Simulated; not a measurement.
# BiAgCs2Br6, a composed functional: a self-consistent calculation at fixed positions

Program: an electronic-structure code (development build), plane waves with its own PAW datasets. The cell is a known structure type with other elements put in, at an estimated volume, with no exact symmetry. It was generated, and needn't be a real material.

## Input

Lengths are in Å, energies in eV and positions fractional. Keys for the starting density, mixing and convergence are left out.

```yaml
crystal:
  lattice:
    - [-0.02867025, 5.67062323, 5.68601515]
    - [5.66076846, -0.01488462, 5.67222953]
    - [5.64922401, 5.64529316, -0.00334118]
  atoms:
    - { symbol: Bi, position: [0.967038, 0.00425, 0.026216] }
    - { symbol: Ag, position: [0.508887, 0.494643, 0.488041] }
    - { symbol: Cs, position: [0.256517, 0.253652, 0.225915] }
    - { symbol: Cs, position: [0.747083, 0.747454, 0.727834] }
    - { symbol: Br, position: [0.245724, 0.763886, 0.244463] }
    - { symbol: Br, position: [0.269343, 0.742522, 0.7619] }
    - { symbol: Br, position: [0.717747, 0.239006, 0.765331] }
    - { symbol: Br, position: [0.74696, 0.254823, 0.229389] }
    - { symbol: Br, position: [0.249512, 0.24462, 0.739309] }
    - { symbol: Br, position: [0.759732, 0.73809, 0.243834] }
kpoints:
  mp_grid: { grid: [3, 3, 3], shift: [0.5, 0.0, 0.0] }
magnetization:
  spin_polarized: false
scf:
  occupations: { method: fermi_dirac }
  lower_state_search: "off"
hamiltonian:
  pseudopotentials: { kind: paw }
  xc:
    exchange: { pbe: { weight: 1.0, kappa: 0.691, mu: 0.1071 } }
    correlation: { pbe: { weight: 1.0, beta: 0.0796 } }
basis:
  ecutwfc: 420
```

## Result

- Free energy: -47093.5857 eV per cell, -4709.3586 eV per atom (its zero depends on the PAW datasets)
- Energy extrapolated to zero smearing: -47093.5856 eV per cell
- Valence electrons: 94
- k-points at the start of the run: 14
- Spin: not polarised

Electrons near each atom are the smooth valence density's integral over a sphere (radii in Å: Bi 1.40, Ag 1.40, Cs 1.40, Br 1.40). The spheres may overlap, only waves up to 11 Å⁻¹ are summed, and the values aren't ionic charges.

| Atom | Electrons |
|---|---|
| Bi 1 | 12.67 |
| Ag 2 | 17.85 |
| Cs 3 | 6.67 |
| Cs 4 | 6.67 |
| Br 5 | 6.05 |
| Br 6 | 6.03 |
| Br 7 | 6.05 |
| Br 8 | 6.12 |
| Br 9 | 6.03 |
| Br 10 | 6.08 |

Long-wave Fourier components of the smooth valence density, as its integral over the cell times exp(-iG·r), in electrons:

| h k l | d, Å | Re | Im |
|---|---|---|---|
| 1 0 0 | 6.575 | -6.72 | 3.28 |
| 0 1 0 | 6.554 | -4.61 | -0.90 |
| 0 0 1 | 6.536 | -2.82 | -3.14 |
| 1 1 1 | 6.531 | -3.27 | -0.67 |
| 1 1 0 | 5.681 | 26.7 | 2.37 |
| 0 1 1 | 5.669 | 26.9 | -1.91 |
| 1 0 1 | 5.665 | 27.0 | -1.80 |
| 1 -1 0 | 4.022 | 25.3 | -0.35 |
| 1 0 -1 | 4.019 | 24.4 | 2.85 |
| 2 1 1 | 4.015 | 25.3 | 0.67 |
| 0 1 -1 | 4.008 | 25.3 | -0.98 |
| 1 2 1 | 4.007 | 25.3 | 1.84 |
| 1 1 2 | 3.993 | 25.0 | 3.61 |
| 2 1 0 | 3.431 | -7.68 | 4.12 |

This state isn't known to be the ground state.
